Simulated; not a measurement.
# Tl2S4Al2, revPBE: a self-consistent calculation at fixed positions

Program: an electronic-structure code (development build), plane waves with its own PAW datasets. The cell is a known structure type with other elements put in, then strained and with its atoms displaced. It was generated, and needn't be a real material.

## Input

Lengths are in Å, energies in eV and positions fractional. Keys for the starting density, mixing and convergence are left out.

```yaml
crystal:
  lattice:
    - [-0.09401, -0.058966, 5.918853]
    - [3.833434, -3.876717, 2.936901]
    - [3.954055, 3.903328, -3.057754]
  atoms:
    - { symbol: Tl, position: [0.246459, 0.005803, 0.000557] }
    - { symbol: Tl, position: [0.747085, 0.997783, 0.996557] }
    - { symbol: S, position: [0.663192, 0.495696, 0.834127] }
    - { symbol: S, position: [0.172032, 0.16016, 0.505936] }
    - { symbol: S, position: [0.334965, 0.499685, 0.16552] }
    - { symbol: S, position: [0.82345, 0.837294, 0.495816] }
    - { symbol: Al, position: [0.742264, 0.509314, 0.502208] }
    - { symbol: Al, position: [0.248573, 0.502703, 0.506822] }
kpoints:
  mp_grid: { grid: [4, 4, 4], shift: [0.0, 0.5, 0.5] }
magnetization:
  spin_polarized: false
scf:
  occupations: { method: gaussian, width: 0.0437 }
  lower_state_search: "off"
hamiltonian:
  pseudopotentials: { kind: paw }
  xc: revpbe
basis:
  ecutwfc: 420
```

## Result

- Free energy: -27613.0443 eV per cell, -3451.6305 eV per atom (its zero depends on the PAW datasets)
- Energy extrapolated to zero smearing: -27613.0443 eV per cell
- Valence electrons: 56
- k-points at the start of the run: 32
- Spin: not polarised

Electrons near each atom are the smooth valence density's integral over a sphere (radii in Å: Tl 1.40, S 1.32, Al 1.40). The spheres may overlap, only waves up to 11 Å⁻¹ are summed, and the values aren't ionic charges.

| Atom | Electrons |
|---|---|
| Tl 1 | 11.23 |
| Tl 2 | 11.23 |
| S 3 | 5.37 |
| S 4 | 5.33 |
| S 5 | 5.34 |
| S 6 | 5.37 |
| Al 7 | 2.24 |
| Al 8 | 2.22 |

Long-wave Fourier components of the smooth valence density, as its integral over the cell times exp(-iG·r), in electrons:

| h k l | d, Å | Re | Im |
|---|---|---|---|
| 0 0 1 | 5.499 | 12.7 | 0.34 |
| 0 1 0 | 5.464 | 12.9 | -0.21 |
| 1 0 -1 | 4.783 | 0.25 | -0.06 |
| 1 1 -1 | 4.741 | -0.01 | 0.05 |
| 1 0 0 | 4.652 | -0.52 | 0.02 |
| 1 1 0 | 4.641 | -0.34 | -0.01 |
| 0 1 1 | 3.892 | 12.0 | -0.21 |
| 0 1 -1 | 3.860 | 11.4 | -0.46 |
| 1 0 -2 | 3.052 | 8.78 | 0.10 |
| 1 1 -2 | 3.033 | -8.03 | -0.17 |
| 1 -1 -1 | 3.016 | -7.55 | -0.02 |
| 1 2 -1 | 2.985 | 7.21 | 0.30 |
| 1 -1 0 | 2.975 | 8.38 | 0.00 |
| 1 2 0 | 2.966 | -8.71 | -0.26 |

This state isn't known to be the ground state.
